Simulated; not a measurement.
# I4Tl2Ag2, PBE: a self-consistent calculation at fixed positions

Program: an electronic-structure code (development build), plane waves with its own PAW datasets. The cell matches entry 1509391 of the Crystallography Open Database, at 0.983 times its volume per atom.

## Input

Lengths are in Å, energies in eV and positions fractional. Keys for the starting density, mixing and convergence are left out.

```yaml
crystal:
  lattice:
    - [-4.146106, 4.146106, 3.808054]
    - [4.146106, -4.146106, 3.808054]
    - [4.146106, 4.146106, -3.808054]
  atoms:
    - { symbol: I, position: [0.682, 0.182, 0.864] }
    - { symbol: I, position: [0.182, 0.318, 0.5] }
    - { symbol: I, position: [0.318, 0.818, 0.136] }
    - { symbol: I, position: [0.818, 0.682, 0.5] }
    - { symbol: Tl, position: [0.25, 0.25, 0.0] }
    - { symbol: Tl, position: [0.75, 0.75, 0.0] }
    - { symbol: Ag, position: [0.25, 0.75, 0.5] }
    - { symbol: Ag, position: [0.75, 0.25, 0.5] }
kpoints:
  mp_grid: { grid: [3, 3, 3], shift: [0.5, 0.5, 0.5] }
magnetization:
  spin_polarized: false
scf:
  occupations: { method: fermi_dirac }
  lower_state_search: "off"
hamiltonian:
  pseudopotentials: { kind: paw }
  xc: pbe
basis:
  ecutwfc: 420
```

## Result

- Free energy: -68124.4906 eV per cell, -8515.5613 eV per atom (its zero depends on the PAW datasets)
- Energy extrapolated to zero smearing: -68124.4905 eV per cell
- Valence electrons: 132
- k-points at the start of the run: 6
- Spin: not polarised

Electrons near each atom are the smooth valence density's integral over a sphere (radii in Å: I 1.40, Tl 1.40, Ag 1.40). The spheres may overlap, only waves up to 11 Å⁻¹ are summed, and the values aren't ionic charges.

| Atom | Electrons |
|---|---|
| I 1 | 15.08 |
| I 2 | 15.08 |
| I 3 | 15.08 |
| I 4 | 15.08 |
| Tl 5 | 11.13 |
| Tl 6 | 11.13 |
| Ag 7 | 17.97 |
| Ag 8 | 17.97 |

Long-wave Fourier components of the smooth valence density, as its integral over the cell times exp(-iG·r), in electrons:

| h k l | d, Å | Re | Im |
|---|---|---|---|
| 0 0 1 | 5.864 | -22.4 | 0.00 |
| 1 -1 0 | 5.864 | -22.4 | 0.00 |
| 1 -1 1 | 4.146 | 15.0 | 0.00 |
| 1 -1 -1 | 4.146 | 15.0 | 0.00 |
| 1 1 -1 | 3.808 | 2.20 | 0.00 |
| 2 -1 0 | 3.334 | 30.2 | 0.00 |
| 2 -1 -1 | 3.334 | -30.2 | 0.00 |
| 0 1 1 | 3.334 | 30.2 | 0.00 |
| 0 1 -2 | 3.334 | -30.2 | 0.00 |
| 1 0 1 | 3.334 | -30.2 | 0.00 |
| 1 0 -2 | 3.334 | 30.2 | 0.00 |
| 1 -2 0 | 3.334 | -30.2 | 0.00 |
| 1 -2 1 | 3.334 | 30.2 | 0.00 |
| 0 2 -1 | 3.194 | 4.37 | 0.00 |

This state isn't known to be the ground state.
